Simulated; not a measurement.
# Zn6P4, PBE: a self-consistent calculation at fixed positions

Program: an electronic-structure code (development build), plane waves with its own PAW datasets. The cell is strained, with displaced atoms. It was generated, and needn't be a real material.

## Input

Lengths are in Å, energies in eV and positions fractional. Keys for the starting density, mixing and convergence are left out.

```yaml
crystal:
  lattice:
    - [5.798283, 0.101361, 0.083797]
    - [0.101361, 5.657801, 0.039077]
    - [0.083797, 0.039077, 5.623928]
  atoms:
    - { symbol: Zn, position: [0.991682, 0.507407, 0.479715] }
    - { symbol: Zn, position: [0.982404, 0.512782, 0.010993] }
    - { symbol: Zn, position: [0.507964, 0.976379, 0.514998] }
    - { symbol: Zn, position: [0.004999, 0.989697, 0.5314] }
    - { symbol: Zn, position: [0.521325, 0.992361, 0.989476] }
    - { symbol: Zn, position: [0.488575, 0.511023, 0.99935] }
    - { symbol: P, position: [0.260458, 0.249095, 0.258234] }
    - { symbol: P, position: [0.264066, 0.759557, 0.75658] }
    - { symbol: P, position: [0.720935, 0.743305, 0.264183] }
    - { symbol: P, position: [0.755961, 0.248181, 0.760902] }
kpoints:
  mp_grid: { grid: [3, 3, 3], shift: [0.5, 0.0, 0.0] }
magnetization:
  spin_polarized: false
scf:
  occupations: { method: fermi_dirac }
  lower_state_search: "off"
hamiltonian:
  pseudopotentials: { kind: paw }
  xc: pbe
basis:
  ecutwfc: 420
```

## Result

- Free energy: -22936.5896 eV per cell, -2293.6590 eV per atom (its zero depends on the PAW datasets)
- Energy extrapolated to zero smearing: -22936.5588 eV per cell
- Valence electrons: 92
- k-points at the start of the run: 14
- Spin: not polarised

Electrons near each atom are the smooth valence density's integral over a sphere (radii in Å: Zn 1.40, P 1.39). The spheres may overlap, only waves up to 11 Å⁻¹ are summed, and the values aren't ionic charges.

| Atom | Electrons |
|---|---|
| Zn 1 | 11.32 |
| Zn 2 | 11.26 |
| Zn 3 | 11.49 |
| Zn 4 | 11.31 |
| Zn 5 | 11.44 |
| Zn 6 | 11.39 |
| P 7 | 4.58 |
| P 8 | 4.71 |
| P 9 | 4.74 |
| P 10 | 4.64 |

Long-wave Fourier components of the smooth valence density, as its integral over the cell times exp(-iG·r), in electrons:

| h k l | d, Å | Re | Im |
|---|---|---|---|
| 1 0 0 | 5.794 | -1.11 | 2.52 |
| 0 1 0 | 5.655 | 0.06 | 4.77 |
| 0 0 1 | 5.622 | 0.18 | 1.73 |
| 1 1 0 | 4.120 | -19.0 | -1.14 |
| 1 0 1 | 4.094 | -18.8 | -0.08 |
| 0 1 1 | 4.013 | -18.8 | 4.81 |
| 1 -1 0 | 3.978 | -18.5 | 1.72 |
| 1 0 -1 | 3.977 | -18.6 | 1.98 |
| 0 1 -1 | 3.961 | -18.4 | -6.27 |
| 1 1 1 | 3.372 | 0.65 | 12.2 |
| 1 1 -1 | 3.276 | 0.63 | -9.45 |
| 1 -1 1 | 3.264 | -0.72 | -5.30 |
| 1 -1 -1 | 3.231 | -0.03 | 7.37 |
| 2 0 0 | 2.897 | 42.3 | 0.37 |

This state isn't known to be the ground state.
